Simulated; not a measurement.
# SeSc, r2SCAN: a self-consistent calculation at fixed positions

Program: an electronic-structure code (development build), plane waves with its own PAW datasets. The cell is a known structure type with other elements put in, at an estimated volume. It was generated, and needn't be a real material.

## Input

Lengths are in Å, energies in eV and positions fractional. Keys for the starting density, mixing and convergence are left out.

```yaml
crystal:
  lattice:
    - [0.0, 2.787748, 2.787748]
    - [2.787748, 0.0, 2.787748]
    - [2.787748, 2.787748, 0.0]
  atoms:
    - { symbol: Se, position: [0.5, 0.5, 0.5] }
    - { symbol: Sc, position: [0.0, 0.0, 0.0] }
kpoints:
  mp_grid: { grid: [6, 6, 6], shift: [0.0, 0.0, 0.0] }
magnetization:
  spin_polarized: false
scf:
  occupations: { method: fermi_dirac }
  lower_state_search: "off"
hamiltonian:
  pseudopotentials: { kind: paw }
  xc: r2scan
basis:
  ecutwfc: 500
```

## Result

- Free energy: -7622.3286 eV per cell, -3811.1643 eV per atom (its zero depends on the PAW datasets)
- Energy extrapolated to zero smearing: -7622.3086 eV per cell
- Valence electrons: 27
- k-points at the start of the run: 16
- Spin: not polarised

Electrons near each atom are the smooth valence density's integral over a sphere (radii in Å: Se 1.40, Sc 1.40). The spheres may overlap, only waves up to 11 Å⁻¹ are summed, and the values aren't ionic charges.

| Atom | Electrons |
|---|---|
| Se 1 | 15.21 |
| Sc 2 | 9.45 |

Long-wave Fourier components of the smooth valence density, as its integral over the cell times exp(-iG·r), in electrons:

| h k l | d, Å | Re | Im |
|---|---|---|---|
| 0 0 1 | 3.219 | -4.77 | 0.00 |
| 0 1 0 | 3.219 | -4.77 | 0.00 |
| 1 0 0 | 3.219 | -4.77 | 0.00 |
| 1 1 1 | 3.219 | -4.77 | 0.00 |
| 0 1 1 | 2.788 | 16.3 | 0.00 |
| 1 0 1 | 2.788 | 16.3 | 0.00 |
| 1 1 0 | 2.788 | 16.3 | 0.00 |
| 0 1 -1 | 1.971 | 11.7 | 0.00 |
| 1 0 -1 | 1.971 | 11.7 | 0.00 |
| 1 1 2 | 1.971 | 11.7 | 0.00 |
| 1 2 1 | 1.971 | 11.7 | 0.00 |
| 1 -1 0 | 1.971 | 11.7 | 0.00 |
| 2 1 1 | 1.971 | 11.7 | 0.00 |
| 0 1 2 | 1.681 | -3.29 | 0.00 |

This state isn't known to be the ground state.
